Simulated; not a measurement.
# Ge2As2Ta2, PBE: a self-consistent calculation at fixed positions

Program: an electronic-structure code (development build), plane waves with its own PAW datasets. The cell is a known structure type with other elements put in, then strained and with its atoms displaced. It was generated, and needn't be a real material.

## Input

Lengths are in Å, energies in eV and positions fractional. Keys for the starting density, mixing and convergence are left out.

```yaml
crystal:
  lattice:
    - [3.404666, -0.019631, 0.012768]
    - [-0.019631, 3.418315, -0.017074]
    - [0.028671, -0.038339, 7.671336]
  atoms:
    - { symbol: Ge, position: [0.001303, 0.001426, 0.998076] }
    - { symbol: Ge, position: [0.502052, 0.489266, 0.003448] }
    - { symbol: As, position: [0.488226, 0.983893, 0.607763] }
    - { symbol: As, position: [0.987998, 0.497405, 0.397065] }
    - { symbol: Ta, position: [0.497084, 0.011962, 0.251496] }
    - { symbol: Ta, position: [0.989627, 0.477955, 0.746065] }
kpoints:
  mp_grid: { grid: [5, 5, 3], shift: [0.0, 0.0, 0.5] }
magnetization:
  spin_polarized: false
scf:
  occupations: { method: fermi_dirac }
  lower_state_search: "off"
hamiltonian:
  pseudopotentials: { kind: paw }
  xc: pbe
basis:
  ecutwfc: 420
```

## Result

- Free energy: -38167.4140 eV per cell, -6361.2357 eV per atom (its zero depends on the PAW datasets)
- Energy extrapolated to zero smearing: -38167.3878 eV per cell
- Valence electrons: 84
- k-points at the start of the run: 38
- Spin: not polarised

Electrons near each atom are the smooth valence density's integral over a sphere (radii in Å: Ge 1.40, As 1.40, Ta 1.40). The spheres may overlap, only waves up to 11 Å⁻¹ are summed, and the values aren't ionic charges.

| Atom | Electrons |
|---|---|
| Ge 1 | 13.85 |
| Ge 2 | 13.85 |
| As 3 | 14.45 |
| As 4 | 14.44 |
| Ta 5 | 11.65 |
| Ta 6 | 11.66 |

Long-wave Fourier components of the smooth valence density, as its integral over the cell times exp(-iG·r), in electrons:

| h k l | d, Å | Re | Im |
|---|---|---|---|
| 0 0 1 | 7.671 | 3.71 | 0.20 |
| 0 0 2 | 3.835 | 10.7 | -0.64 |
| 0 1 0 | 3.418 | 0.02 | -1.52 |
| 1 0 0 | 3.404 | -0.01 | 0.43 |
| 0 1 -1 | 3.134 | 0.70 | -0.61 |
| 1 0 1 | 3.120 | 0.08 | 1.53 |
| 0 1 1 | 3.111 | 0.03 | -2.15 |
| 1 0 -1 | 3.103 | -0.67 | -1.45 |
| 0 1 -2 | 2.564 | -1.53 | 17.1 |
| 0 0 3 | 2.557 | 25.2 | -0.57 |
| 1 0 2 | 2.555 | -0.74 | 17.5 |
| 0 1 2 | 2.539 | 0.43 | -15.7 |
| 1 0 -2 | 2.537 | 1.82 | -17.7 |
| 1 -1 0 | 2.426 | -10.0 | -1.05 |

This state isn't known to be the ground state.
